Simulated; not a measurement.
# ReBr6K2, PBE: a self-consistent calculation at fixed positions

Program: an electronic-structure code (development build), plane waves with its own PAW datasets. The cell matches entry 4124686 of the Crystallography Open Database, at 1.027 times its volume per atom.

## Input

Lengths are in Å, energies in eV and positions fractional. Keys for the starting density, mixing and convergence are left out.

```yaml
crystal:
  lattice:
    - [0.0, 5.268597, 5.268597]
    - [5.268597, 0.0, 5.268597]
    - [5.268597, 5.268597, 0.0]
  atoms:
    - { symbol: Re, position: [0.0, 0.0, 0.0] }
    - { symbol: Br, position: [0.761, 0.239, 0.239] }
    - { symbol: Br, position: [0.239, 0.761, 0.239] }
    - { symbol: Br, position: [0.239, 0.761, 0.761] }
    - { symbol: Br, position: [0.761, 0.239, 0.761] }
    - { symbol: Br, position: [0.239, 0.239, 0.761] }
    - { symbol: Br, position: [0.761, 0.761, 0.239] }
    - { symbol: K, position: [0.25, 0.25, 0.25] }
    - { symbol: K, position: [0.75, 0.75, 0.75] }
kpoints:
  mp_grid: { grid: [3, 3, 3], shift: [0.0, 0.0, 0.0] }
magnetization:
  spin_polarized: false
scf:
  occupations: { method: fermi_dirac }
  lower_state_search: "off"
hamiltonian:
  pseudopotentials: { kind: paw }
  xc: pbe
basis:
  ecutwfc: 420
```

## Result

- Free energy: -30651.0324 eV per cell, -3405.6703 eV per atom (its zero depends on the PAW datasets)
- Energy extrapolated to zero smearing: -30650.8841 eV per cell
- Valence electrons: 75
- k-points at the start of the run: 4
- Spin: not polarised

Electrons near each atom are the smooth valence density's integral over a sphere (radii in Å: Re 1.40, Br 1.40, K 1.40). The spheres may overlap, only waves up to 11 Å⁻¹ are summed, and the values aren't ionic charges.

| Atom | Electrons |
|---|---|
| Re 1 | 13.49 |
| Br 2 | 6.10 |
| Br 3 | 6.10 |
| Br 4 | 6.10 |
| Br 5 | 6.10 |
| Br 6 | 6.10 |
| Br 7 | 6.10 |
| K 8 | 7.78 |
| K 9 | 7.78 |

Long-wave Fourier components of the smooth valence density, as its integral over the cell times exp(-iG·r), in electrons:

| h k l | d, Å | Re | Im |
|---|---|---|---|
| 0 1 0 | 6.084 | 15.0 | 0.00 |
| 1 0 0 | 6.084 | 15.0 | 0.00 |
| 1 1 1 | 6.084 | 15.0 | 0.00 |
| 0 0 1 | 6.084 | 15.0 | 0.00 |
| 0 1 1 | 5.269 | 8.52 | 0.00 |
| 1 0 1 | 5.269 | 8.52 | 0.00 |
| 1 1 0 | 5.269 | 8.52 | 0.00 |
| 1 2 1 | 3.725 | 13.8 | 0.00 |
| 1 -1 0 | 3.725 | 13.8 | 0.00 |
| 2 1 1 | 3.725 | 13.8 | 0.00 |
| 0 1 -1 | 3.725 | 13.8 | 0.00 |
| 1 0 -1 | 3.725 | 13.8 | 0.00 |
| 1 1 2 | 3.725 | 13.8 | 0.00 |
| 0 2 1 | 3.177 | 8.18 | 0.00 |

This state isn't known to be the ground state.
